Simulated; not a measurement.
# Rh2Bi4, PBE: a self-consistent calculation at fixed positions

Program: an electronic-structure code (development build), plane waves with its own PAW datasets. The cell is a known structure type with other elements put in, at an estimated volume. It was generated, and needn't be a real material.

## Input

Lengths are in Å, energies in eV and positions fractional. Keys for the starting density, mixing and convergence are left out.

```yaml
crystal:
  lattice:
    - [-3.324089, 3.324089, 2.925258]
    - [3.324089, -3.324089, 2.925258]
    - [3.324089, 3.324089, -2.925258]
  atoms:
    - { symbol: Rh, position: [0.25, 0.25, 0.0] }
    - { symbol: Rh, position: [0.75, 0.75, 0.0] }
    - { symbol: Bi, position: [0.658, 0.158, 0.816] }
    - { symbol: Bi, position: [0.158, 0.342, 0.5] }
    - { symbol: Bi, position: [0.342, 0.842, 0.184] }
    - { symbol: Bi, position: [0.842, 0.658, 0.5] }
kpoints:
  mp_grid: { grid: [4, 4, 4], shift: [0.5, 0.5, 0.5] }
magnetization:
  spin_polarized: false
scf:
  occupations: { method: fermi_dirac }
  lower_state_search: "off"
hamiltonian:
  pseudopotentials: { kind: paw }
  xc: pbe
basis:
  ecutwfc: 420
```

## Result

- Free energy: -62392.0331 eV per cell, -10398.6722 eV per atom (its zero depends on the PAW datasets)
- Energy extrapolated to zero smearing: -62391.9733 eV per cell
- Valence electrons: 94
- k-points at the start of the run: 11
- Spin: not polarised

Electrons near each atom are the smooth valence density's integral over a sphere (radii in Å: Rh 1.40, Bi 1.40). The spheres may overlap, only waves up to 11 Å⁻¹ are summed, and the values aren't ionic charges.

| Atom | Electrons |
|---|---|
| Rh 1 | 16.29 |
| Rh 2 | 16.29 |
| Bi 3 | 12.90 |
| Bi 4 | 12.90 |
| Bi 5 | 12.90 |
| Bi 6 | 12.90 |

Long-wave Fourier components of the smooth valence density, as its integral over the cell times exp(-iG·r), in electrons:

| h k l | d, Å | Re | Im |
|---|---|---|---|
| 0 0 1 | 4.701 | 14.6 | 0.00 |
| 1 -1 0 | 4.701 | 14.6 | 0.00 |
| 1 -1 1 | 3.324 | 9.23 | 0.00 |
| 1 -1 -1 | 3.324 | 9.23 | 0.00 |
| 1 1 -1 | 2.925 | 9.58 | 0.00 |
| 0 1 -2 | 2.651 | -20.9 | 0.00 |
| 1 0 1 | 2.651 | -20.9 | 0.00 |
| 0 1 1 | 2.651 | 20.9 | 0.00 |
| 1 0 -2 | 2.651 | 20.9 | 0.00 |
| 1 -2 1 | 2.651 | 20.9 | 0.00 |
| 2 -1 0 | 2.651 | 20.9 | 0.00 |
| 1 -2 0 | 2.651 | -20.9 | 0.00 |
| 2 -1 -1 | 2.651 | -20.9 | 0.00 |
| 1 1 0 | 2.484 | -25.3 | 0.00 |

This state isn't known to be the ground state.
